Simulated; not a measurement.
# Se4Sb2Tl2, a composed functional: a self-consistent calculation at fixed positions

Program: an electronic-structure code (development build), plane waves with its own PAW datasets. The cell is strained, with displaced atoms. It was generated, and needn't be a real material.

## Input

Lengths are in Å, energies in eV and positions fractional. Keys for the starting density, mixing and convergence are left out.

```yaml
crystal:
  lattice:
    - [4.28609, -0.01885, 0.001327]
    - [-0.020293, 4.571279, 0.005661]
    - [0.003811, 0.015095, 12.216829]
  atoms:
    - { symbol: Se, position: [0.043329, 0.487023, 0.245076] }
    - { symbol: Se, position: [0.487212, 0.435658, 0.764165] }
    - { symbol: Se, position: [0.00522, 0.460415, 0.720895] }
    - { symbol: Se, position: [0.521493, 0.497538, 0.228848] }
    - { symbol: Sb, position: [0.013266, 0.954028, 0.010447] }
    - { symbol: Sb, position: [0.465673, 0.947994, 0.510563] }
    - { symbol: Tl, position: [0.524416, 0.492536, 0.037286] }
    - { symbol: Tl, position: [0.01686, 0.526993, 0.508773] }
kpoints:
  mp_grid: { grid: [3, 3, 1], shift: [0, 0, 0] }
magnetization:
  spin_polarized: false
scf:
  occupations: { method: fermi_dirac }
hamiltonian:
  pseudopotentials: { kind: paw }
  xc: { exchange: pbesol, correlation: pbesol, exx: { coeff: 0.11 } }
basis:
  ecutwfc: 420
```

## Result

The hybrid ran on the mesh above. Its free energy and density were then corrected to a 4×4×2 mesh, by adding the change that a PBEsol run showed between the two meshes.

- Free energy: -57180.3197 eV per cell, -7147.5400 eV per atom (its zero depends on the PAW datasets)
- Valence electrons: 120
- k-points at the start of the run: 5
- Spin: not polarised

Electrons near each atom are the smooth valence density's integral over a sphere (radii in Å: Se 1.40, Sb 1.40, Tl 1.40). The spheres may overlap, only waves up to 11 Å⁻¹ are summed, and the values aren't ionic charges.

| Atom | Electrons |
|---|---|
| Se 1 | 15.44 |
| Se 2 | 15.25 |
| Se 3 | 15.37 |
| Se 4 | 15.70 |
| Sb 5 | 12.91 |
| Sb 6 | 12.95 |
| Tl 7 | 11.44 |
| Tl 8 | 11.36 |

Long-wave Fourier components of the smooth valence density, as its integral over the cell times exp(-iG·r), in electrons:

| h k l | d, Å | Re | Im |
|---|---|---|---|
| 0 0 1 | 12.217 | 0.78 | -2.34 |
| 0 0 2 | 6.108 | -9.61 | -16.7 |
| 0 1 0 | 4.571 | -48.5 | -1.62 |
| 1 0 0 | 4.286 | -0.05 | -6.05 |
| 0 1 1 | 4.285 | 6.08 | 0.86 |
| 0 1 -1 | 4.278 | -7.36 | -5.48 |
| 0 0 3 | 4.072 | -4.82 | -3.06 |
| 1 0 1 | 4.045 | -0.65 | 4.95 |
| 1 0 -1 | 4.043 | -0.99 | 2.59 |
| 0 1 2 | 3.664 | 49.7 | 24.0 |
| 0 1 -2 | 3.655 | 48.8 | 7.57 |
| 1 0 2 | 3.510 | 1.86 | -1.03 |
| 1 0 -2 | 3.507 | 1.23 | 1.56 |
| 1 -1 0 | 3.140 | -0.26 | -2.44 |

This state isn't known to be the ground state.
